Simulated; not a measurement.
# BaMg2Si2Li2, PBE0: a self-consistent calculation at fixed positions

Program: an electronic-structure code (development build), plane waves with its own PAW datasets. The cell is a crystal's, with a point defect. It was generated, and needn't be a real material.

## Input

Lengths are in Å, energies in eV and positions fractional. Keys for the starting density, mixing and convergence are left out.

```yaml
crystal:
  lattice:
    - [2.396867, 4.144603, -0.087667]
    - [-2.241668, 4.054999, -0.017186]
    - [-2.427096, 1.206961, 8.612661]
  atoms:
    - { symbol: Ba, position: [0.986185, 0.969041, 0.018869] }
    - { symbol: Mg, position: [0.900767, 0.284715, 0.630034] }
    - { symbol: Mg, position: [0.152889, 0.687394, 0.457635] }
    - { symbol: Si, position: [0.369515, 0.239588, 0.268865] }
    - { symbol: Li, position: [0.623414, 0.798879, 0.758463] }
    - { symbol: Li, position: [0.776563, 0.466354, 0.327669] }
    - { symbol: Si, position: [0.232526, 0.503815, 0.750419] }
kpoints:
  mp_grid: { grid: [3, 3, 1], shift: [0, 0, 0] }
magnetization:
  spin_polarized: false
scf:
  occupations: { method: fermi_dirac }
hamiltonian:
  pseudopotentials: { kind: paw }
  xc: pbe0
basis:
  ecutwfc: 420
```

## Result

The hybrid ran on the mesh above. Its free energy and density were then corrected to a 5×5×2 mesh, by adding the change that a PBE run showed between the two meshes.

- Free energy: -11484.7555 eV per cell, -1640.6794 eV per atom (its zero depends on the PAW datasets)
- Valence electrons: 44
- k-points at the start of the run: 5
- Spin: not polarised

Electrons near each atom are the smooth valence density's integral over a sphere (radii in Å: Ba 1.40, Mg 1.40, Si 1.40, Li 1.40). The spheres may overlap, only waves up to 11 Å⁻¹ are summed, and the values aren't ionic charges.

| Atom | Electrons |
|---|---|
| Ba 1 | 7.37 |
| Mg 2 | 8.91 |
| Mg 3 | 8.95 |
| Si 4 | 3.03 |
| Li 5 | 2.74 |
| Li 6 | 2.79 |
| Si 7 | 3.25 |

Long-wave Fourier components of the smooth valence density, as its integral over the cell times exp(-iG·r), in electrons:

| h k l | d, Å | Re | Im |
|---|---|---|---|
| 0 0 1 | 8.590 | -8.64 | 3.66 |
| 0 0 2 | 4.295 | 3.81 | -2.63 |
| 1 1 0 | 4.062 | 8.83 | 1.30 |
| 1 0 0 | 4.025 | 13.9 | -1.54 |
| 1 0 -1 | 3.952 | 0.33 | 0.11 |
| 0 1 1 | 3.932 | 13.2 | -1.04 |
| 1 1 1 | 3.876 | 4.16 | 0.70 |
| 0 1 0 | 3.780 | -3.13 | 0.20 |
| 1 1 -1 | 3.497 | -7.06 | 0.79 |
| 0 1 2 | 3.401 | -6.40 | 4.55 |
| 1 0 1 | 3.399 | -8.10 | 4.81 |
| 1 0 -2 | 3.272 | 3.09 | -0.46 |
| 1 1 2 | 3.168 | 1.34 | 4.70 |
| 0 1 -1 | 3.125 | 4.65 | -0.78 |

This state isn't known to be the ground state.
